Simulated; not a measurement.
# Ni2N4, r2SCANh: a self-consistent calculation at fixed positions

Program: an electronic-structure code (development build), plane waves with its own PAW datasets. The cell is a known structure type with other elements put in, at an estimated volume. It was generated, and needn't be a real material.

## Input

Lengths are in Å, energies in eV and positions fractional. Keys for the starting density, mixing and convergence are left out.

```yaml
crystal:
  lattice:
    - [4.15125926, 0.0, 0.0]
    - [0.0, 4.15125926, 0.0]
    - [0.0, 0.0, 2.80548567]
  atoms:
    - { symbol: Ni, position: [0.0, 0.0, 0.0], spin: 2.0 }
    - { symbol: Ni, position: [0.5, 0.5, 0.5], spin: -2.0 }
    - { symbol: "N", position: [0.307, 0.307, 0.0], spin: 0.0 }
    - { symbol: "N", position: [0.193, 0.807, 0.5], spin: 0.0 }
    - { symbol: "N", position: [0.693, 0.693, 0.0], spin: 0.0 }
    - { symbol: "N", position: [0.807, 0.193, 0.5], spin: 0.0 }
kpoints:
  mp_grid: { grid: [3, 3, 4], shift: [0, 0, 0] }
magnetization:
  spin_polarized: true
scf:
  occupations: { method: fermi_dirac, width: 0.0853 }
hamiltonian:
  pseudopotentials: { kind: paw }
  xc: r2scanh
basis:
  ecutwfc: 500
```

## Result

The hybrid ran on the mesh above. Its free energy and density were then corrected to a 4×4×6 mesh, by adding the change that an r2SCAN run showed between the two meshes.

- Free energy: -13218.8073 eV per cell, -2203.1346 eV per atom (its zero depends on the PAW datasets)
- Valence electrons: 56
- Spin: collinear
- Total spin moment of the cell: about 0.0 μB

Electrons near each atom are the smooth valence density's integral over a sphere (radii in Å: Ni 1.38, N 1.02). The spheres may overlap, only waves up to 11 Å⁻¹ are summed, and the values aren't ionic charges. The spin moments are the program's own, from other spheres that don't overlap.

| Atom | Electrons | Spin moment, μB |
|---|---|---|
| Ni 1 | 20.15 | 0.00 |
| Ni 2 | 20.15 | 0.00 |
| N 3 | 4.93 | -0.67 |
| N 4 | 4.93 | 0.67 |
| N 5 | 4.93 | 0.67 |
| N 6 | 4.93 | -0.67 |

Long-wave Fourier components of the smooth valence density, as its integral over the cell times exp(-iG·r), in electrons:

| h k l | d, Å | Re | Im |
|---|---|---|---|
| 1 1 0 | 2.935 | 28.3 | 0.00 |
| 1 -1 0 | 2.935 | 28.3 | 0.00 |
| 0 1 1 | 2.324 | 19.7 | 0.00 |
| 0 1 -1 | 2.324 | 19.7 | 0.00 |
| 1 0 1 | 2.324 | 19.7 | 0.00 |
| 1 0 -1 | 2.324 | 19.7 | 0.00 |
| 0 2 0 | 2.076 | 14.8 | 0.00 |
| 2 0 0 | 2.076 | 14.8 | 0.00 |
| 1 1 1 | 2.028 | -7.29 | 0.00 |
| 1 1 -1 | 2.028 | -7.29 | 0.00 |
| 1 -1 1 | 2.028 | 7.29 | 0.00 |
| 1 -1 -1 | 2.028 | 7.29 | 0.00 |
| 1 2 0 | 1.857 | 4.46 | 0.00 |
| 1 -2 0 | 1.857 | -4.46 | 0.00 |

This state isn't known to be the ground state.
